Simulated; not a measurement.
# Np4, ωPBEh: a self-consistent calculation at fixed positions

Program: an electronic-structure code (development build), plane waves with its own PAW datasets. The cell matches entry 9008586 of the Crystallography Open Database, at 1.000 times its volume per atom.

## Input

Lengths are in Å, energies in eV and positions fractional. Keys for the starting density, mixing and convergence are left out.

```yaml
crystal:
  lattice:
    - [4.897, 0.0, 0.0]
    - [0.0, 4.897, 0.0]
    - [0.0, 0.0, 3.388]
  atoms:
    - { symbol: Np, position: [0.0, 0.0, 0.0] }
    - { symbol: Np, position: [0.5, 0.5, 0.0] }
    - { symbol: Np, position: [0.0, 0.5, 0.625] }
    - { symbol: Np, position: [0.5, 0.0, 0.375] }
kpoints:
  mp_grid: { grid: [2, 2, 4], shift: [0, 0, 0] }
magnetization:
  spin_polarized: false
scf:
  occupations: { method: fermi_dirac, width: 0.0124 }
hamiltonian:
  pseudopotentials: { kind: paw }
  xc: wpbeh
basis:
  ecutwfc: 420
```

## Result

The hybrid ran on the mesh above. Its free energy and density were then corrected to a 4×4×5 mesh, by adding the change that a PBE run showed between the two meshes.

- Free energy: -58184.9833 eV per cell, -14546.2458 eV per atom (its zero depends on the PAW datasets)
- Valence electrons: 60
- k-points at the start of the run: 9
- Spin: not polarised

Electrons near each atom are the smooth valence density's integral over a sphere (radii in Å: Np 1.40). The spheres may overlap, only waves up to 11 Å⁻¹ are summed, and the values aren't ionic charges.

| Atom | Electrons |
|---|---|
| Np 1 | 12.68 |
| Np 2 | 12.68 |
| Np 3 | 12.66 |
| Np 4 | 12.66 |

Long-wave Fourier components of the smooth valence density, as the integral over the cell of the density times exp(-iG·r), in electrons:

| h k l | d, Å | Re | Im |
|---|---|---|---|
| 0 0 1 | 3.388 | 4.66 | 0.00 |
| 0 1 1 | 2.786 | 0.00 | -8.24 |
| 0 1 -1 | 2.786 | 0.00 | 8.24 |
| 1 0 1 | 2.786 | 0.00 | 8.24 |
| 1 0 -1 | 2.786 | 0.00 | -8.24 |
| 0 2 0 | 2.449 | 17.6 | 0.00 |
| 2 0 0 | 2.449 | 17.6 | 0.00 |
| 1 1 1 | 2.422 | 14.6 | 0.00 |
| 1 1 -1 | 2.422 | 14.6 | 0.00 |
| 1 -1 1 | 2.422 | 14.6 | 0.00 |
| 1 -1 -1 | 2.422 | 14.6 | 0.00 |
| 0 2 1 | 1.984 | 1.56 | 0.00 |
| 0 2 -1 | 1.984 | 1.56 | 0.00 |
| 2 0 1 | 1.984 | 1.56 | 0.00 |

This state isn't known to be the ground state.
